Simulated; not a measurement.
# Re3Ta, PBE: a self-consistent calculation at fixed positions

Program: an electronic-structure code (development build), plane waves with its own PAW datasets. The cell is a known structure type with other elements put in, at an estimated volume. It was generated, and needn't be a real material.

## Input

Lengths are in Å, energies in eV and positions fractional. Keys for the starting density, mixing and convergence are left out.

```yaml
crystal:
  lattice:
    - [0.0, 3.896576, 0.0]
    - [3.896576, 0.0, 0.0]
    - [1.948288, 1.948288, -4.006042]
  atoms:
    - { symbol: Re, position: [0.75, 0.25, 0.5] }
    - { symbol: Re, position: [0.25, 0.75, 0.5] }
    - { symbol: Ta, position: [0.0, 0.0, 0.0] }
    - { symbol: Re, position: [0.5, 0.5, 0.0] }
kpoints:
  mp_grid: { grid: [5, 5, 5], shift: [0.0, 0.0, 0.5] }
magnetization:
  spin_polarized: false
scf:
  occupations: { method: fermi_dirac }
  lower_state_search: "off"
hamiltonian:
  pseudopotentials: { kind: paw }
  xc: pbe
basis:
  ecutwfc: 420
```

## Result

- Free energy: -42536.0295 eV per cell, -10634.0074 eV per atom (its zero depends on the PAW datasets)
- Energy extrapolated to zero smearing: -42535.9545 eV per cell
- Valence electrons: 58
- k-points at the start of the run: 18
- Spin: not polarised

Electrons near each atom are the smooth valence density's integral over a sphere (radii in Å: Re 1.40, Ta 1.40). The spheres may overlap, only waves up to 11 Å⁻¹ are summed, and the values aren't ionic charges.

| Atom | Electrons |
|---|---|
| Re 1 | 13.94 |
| Re 2 | 13.94 |
| Ta 3 | 11.64 |
| Re 4 | 13.94 |

Long-wave Fourier components of the smooth valence density, as its integral over the cell times exp(-iG·r), in electrons:

| h k l | d, Å | Re | Im |
|---|---|---|---|
| 0 0 1 | 4.006 | -1.85 | 0.00 |
| 0 1 0 | 3.504 | -1.77 | 0.00 |
| 0 1 1 | 3.504 | -1.77 | 0.00 |
| 1 0 0 | 3.504 | -1.77 | 0.00 |
| 1 0 1 | 3.504 | -1.77 | 0.00 |
| 1 1 1 | 2.755 | -1.55 | 0.00 |
| 1 -1 0 | 2.755 | -1.55 | 0.00 |
| 1 1 0 | 2.270 | 21.3 | 0.00 |
| 1 1 2 | 2.270 | 21.3 | 0.00 |
| 1 -1 1 | 2.270 | 21.3 | 0.00 |
| 1 -1 -1 | 2.270 | 21.3 | 0.00 |
| 0 1 2 | 2.203 | -1.26 | 0.00 |
| 0 1 -1 | 2.203 | -1.26 | 0.00 |
| 1 0 2 | 2.203 | -1.26 | 0.00 |

This state isn't known to be the ground state.
